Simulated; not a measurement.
# Na2O8V2Ca2, r2SCAN: a self-consistent calculation at fixed positions

Program: an electronic-structure code (development build), plane waves with its own PAW datasets. The cell is disordered. It was generated, and needn't be a real material.

## Input

Lengths are in Å, energies in eV and positions fractional. Keys for the starting density, mixing and convergence are left out.

```yaml
crystal:
  lattice:
    - [6.172376, -0.684378, 1.105172]
    - [0.66875, 6.456986, -1.108821]
    - [-0.620658, -0.035017, 5.030964]
  atoms:
    - { symbol: Na, position: [0.998869, 0.931832, 0.075863] }
    - { symbol: Na, position: [0.623665, 0.645763, 0.90227] }
    - { symbol: O, position: [0.348595, 0.883572, 0.863915] }
    - { symbol: O, position: [0.27925, 0.438028, 0.424135] }
    - { symbol: O, position: [0.44955, 0.299182, 0.666461] }
    - { symbol: O, position: [0.926845, 0.224788, 0.429944] }
    - { symbol: O, position: [0.007009, 0.182262, 0.744784] }
    - { symbol: O, position: [0.223238, 0.165976, 0.369257] }
    - { symbol: O, position: [0.269673, 0.088418, 0.697087] }
    - { symbol: O, position: [0.942777, 0.310709, 0.117851] }
    - { symbol: V, position: [0.169944, 0.507032, 0.880124] }
    - { symbol: V, position: [0.954143, 0.615278, 0.438836] }
    - { symbol: Ca, position: [0.595377, 0.916475, 0.47689] }
    - { symbol: Ca, position: [0.552342, 0.241262, 0.110134] }
kpoints:
  mp_grid: { grid: [3, 3, 4], shift: [0.0, 0.0, 0.5] }
magnetization:
  spin_polarized: false
scf:
  occupations: { method: gaussian, width: 0.0239 }
  lower_state_search: "off"
hamiltonian:
  pseudopotentials: { kind: paw }
  xc: r2scan
basis:
  ecutwfc: 500
```

## Result

- Free energy: -16979.0437 eV per cell, -1212.7888 eV per atom (its zero depends on the PAW datasets)
- Energy extrapolated to zero smearing: -16979.0414 eV per cell
- Valence electrons: 112
- k-points at the start of the run: 18
- Spin: not polarised

Electrons near each atom are the smooth valence density's integral over a sphere (radii in Å: Na 1.40, O 0.95, V 1.40, Ca 1.40). The spheres may overlap, only waves up to 11 Å⁻¹ are summed, and the values aren't ionic charges.

| Atom | Electrons |
|---|---|
| Na 1 | 8.43 |
| Na 2 | 8.40 |
| O 3 | 5.49 |
| O 4 | 5.43 |
| O 5 | 5.50 |
| O 6 | 5.41 |
| O 7 | 5.40 |
| O 8 | 5.42 |
| O 9 | 5.36 |
| O 10 | 5.50 |
| V 11 | 11.60 |
| V 12 | 11.66 |
| Ca 13 | 8.42 |
| Ca 14 | 8.42 |

Long-wave Fourier components of the smooth valence density, as its integral over the cell times exp(-iG·r), in electrons:

| h k l | d, Å | Re | Im |
|---|---|---|---|
| 0 1 0 | 6.468 | -3.99 | -13.6 |
| 1 0 0 | 6.296 | 10.6 | -12.3 |
| 0 0 1 | 4.974 | -0.85 | 5.04 |
| 1 -1 0 | 4.573 | 2.81 | 3.50 |
| 1 1 0 | 4.452 | -16.0 | 0.17 |
| 0 1 -1 | 4.351 | 3.11 | 6.33 |
| 1 0 1 | 3.999 | 9.34 | -9.23 |
| 1 0 -1 | 3.813 | -13.1 | 9.12 |
| 1 -1 1 | 3.686 | -2.71 | 1.97 |
| 0 1 1 | 3.632 | -5.39 | 2.85 |
| 1 1 -1 | 3.482 | 11.7 | -1.22 |
| 0 2 0 | 3.234 | -1.55 | -5.51 |
| 1 1 1 | 3.175 | 25.3 | -4.82 |
| 2 0 0 | 3.148 | 16.3 | -3.45 |

This state isn't known to be the ground state.
